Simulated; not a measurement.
# Mg2Na2O6B2, a composed functional: a self-consistent calculation at fixed positions

Program: an electronic-structure code (development build), plane waves with its own PAW datasets. The cell is disordered. It was generated, and needn't be a real material.

## Input

Lengths are in Å, energies in eV and positions fractional. Keys for the starting density, mixing and convergence are left out.

```yaml
crystal:
  lattice:
    - [5.866603, 0.228518, 0.220055]
    - [-0.02705, 5.769966, 0.258738]
    - [1.232817, -0.114487, 3.972023]
  atoms:
    - { symbol: Mg, position: [0.953819, 0.352703, 0.69294] }
    - { symbol: Mg, position: [0.117936, 0.983846, 0.155056] }
    - { symbol: Na, position: [0.432164, 0.342445, 0.93242] }
    - { symbol: Na, position: [0.596051, 0.826398, 0.772898] }
    - { symbol: O, position: [0.29177, 0.547991, 0.534634] }
    - { symbol: O, position: [0.852842, 0.294714, 0.24164] }
    - { symbol: O, position: [0.793389, 0.068826, 0.028831] }
    - { symbol: O, position: [0.794011, 0.794405, 0.184754] }
    - { symbol: O, position: [0.577927, 0.42986, 0.361886] }
    - { symbol: O, position: [0.977616, 0.666149, 0.397558] }
    - { symbol: B, position: [0.310675, 0.134711, 0.502374] }
    - { symbol: B, position: [0.037236, 0.728097, 0.79091] }
kpoints:
  mp_grid: { grid: [3, 3, 5], shift: [0.0, 0.0, 0.5] }
magnetization:
  spin_polarized: false
scf:
  occupations: { method: fermi_dirac }
  lower_state_search: "off"
hamiltonian:
  pseudopotentials: { kind: paw }
  xc:
    exchange: { pbe: { weight: 1.0, kappa: 1.092, mu: 0.1011 } }
    correlation: pbesol
basis:
  ecutwfc: 420
```

## Result

- Free energy: -10404.8848 eV per cell, -867.0737 eV per atom (its zero depends on the PAW datasets)
- Energy extrapolated to zero smearing: -10404.8090 eV per cell
- Valence electrons: 80
- k-points at the start of the run: 23
- Spin: not polarised

Electrons near each atom are the smooth valence density's integral over a sphere (radii in Å: Mg 1.40, Na 1.40, O 0.95, B 1.15). The spheres may overlap, only waves up to 11 Å⁻¹ are summed, and the values aren't ionic charges.

| Atom | Electrons |
|---|---|
| Mg 1 | 9.38 |
| Mg 2 | 9.38 |
| Na 3 | 8.58 |
| Na 4 | 8.41 |
| O 5 | 5.51 |
| O 6 | 5.53 |
| O 7 | 5.53 |
| O 8 | 5.51 |
| O 9 | 5.45 |
| O 10 | 5.55 |
| B 11 | 2.29 |
| B 12 | 2.56 |

Long-wave Fourier components of the smooth valence density, as its integral over the cell times exp(-iG·r), in electrons:

| h k l | d, Å | Re | Im |
|---|---|---|---|
| 0 1 0 | 5.772 | -3.98 | -3.49 |
| 1 0 0 | 5.542 | 7.71 | 7.89 |
| 1 1 0 | 4.066 | 3.19 | 3.25 |
| 1 -1 0 | 3.933 | 6.69 | 1.92 |
| 0 0 1 | 3.927 | 2.93 | -3.37 |
| 1 0 1 | 3.862 | 0.51 | -4.07 |
| 0 1 1 | 3.250 | 16.1 | -9.80 |
| 1 1 1 | 3.248 | 6.29 | -9.28 |
| 0 1 -1 | 3.243 | 14.0 | 1.47 |
| 1 -1 1 | 3.173 | -6.24 | -7.88 |
| 0 2 0 | 2.886 | -2.98 | 16.3 |
| 1 0 -1 | 2.797 | -5.65 | 12.0 |
| 2 0 0 | 2.771 | 7.51 | 3.80 |
| 2 0 1 | 2.728 | -3.40 | 9.63 |

This state isn't known to be the ground state.
